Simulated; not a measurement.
# Rh4Y2, PBEsol: a self-consistent calculation at fixed positions

Program: an electronic-structure code (development build), plane waves with its own PAW datasets. The cell is a known structure type with other elements put in, at an estimated volume. It was generated, and needn't be a real material.

## Input

Lengths are in Å, energies in eV and positions fractional. Keys for the starting density, mixing and convergence are left out.

```yaml
crystal:
  lattice:
    - [0.0, 3.766479, 3.766479]
    - [3.766479, 0.0, 3.766479]
    - [3.766479, 3.766479, 0.0]
  atoms:
    - { symbol: Rh, position: [0.625, 0.625, 0.625] }
    - { symbol: Rh, position: [0.125, 0.625, 0.625] }
    - { symbol: Rh, position: [0.625, 0.625, 0.125] }
    - { symbol: Rh, position: [0.625, 0.125, 0.625] }
    - { symbol: "Y", position: [0.0, 0.0, 0.0] }
    - { symbol: "Y", position: [0.25, 0.25, 0.25] }
kpoints:
  mp_grid: { grid: [4, 4, 4], shift: [0.0, 0.0, 0.0] }
magnetization:
  spin_polarized: false
scf:
  occupations: { method: fermi_dirac }
  lower_state_search: "off"
hamiltonian:
  pseudopotentials: { kind: paw }
  xc: pbesol
basis:
  ecutwfc: 420
```

## Result

- Free energy: -32949.3892 eV per cell, -5491.5649 eV per atom (its zero depends on the PAW datasets)
- Energy extrapolated to zero smearing: -32949.3140 eV per cell
- Valence electrons: 90
- k-points at the start of the run: 8
- Spin: not polarised

Electrons near each atom are the smooth valence density's integral over a sphere (radii in Å: Rh 1.40, Y 1.40). The spheres may overlap, only waves up to 11 Å⁻¹ are summed, and the values aren't ionic charges.

| Atom | Electrons |
|---|---|
| Rh 1 | 16.36 |
| Rh 2 | 16.36 |
| Rh 3 | 16.36 |
| Rh 4 | 16.36 |
| Y 5 | 8.95 |
| Y 6 | 8.95 |

Long-wave Fourier components of the smooth valence density, as its integral over the cell times exp(-iG·r), in electrons:

| h k l | d, Å | Re | Im |
|---|---|---|---|
| 0 0 1 | 4.349 | -11.7 | 11.7 |
| 0 1 0 | 4.349 | -11.7 | 11.7 |
| 1 0 0 | 4.349 | -11.7 | 11.7 |
| 1 1 1 | 4.349 | -11.7 | -11.7 |
| 0 1 -1 | 2.663 | 8.90 | 0.00 |
| 1 0 -1 | 2.663 | 8.90 | 0.00 |
| 1 1 2 | 2.663 | 8.90 | 0.00 |
| 1 2 1 | 2.663 | 8.90 | 0.00 |
| 1 -1 0 | 2.663 | 8.90 | 0.00 |
| 2 1 1 | 2.663 | 8.90 | 0.00 |
| 0 1 2 | 2.271 | 14.9 | 14.9 |
| 0 2 1 | 2.271 | 14.9 | 14.9 |
| 1 0 2 | 2.271 | 14.9 | 14.9 |
| 1 1 -1 | 2.271 | 14.9 | -14.9 |

This state isn't known to be the ground state.
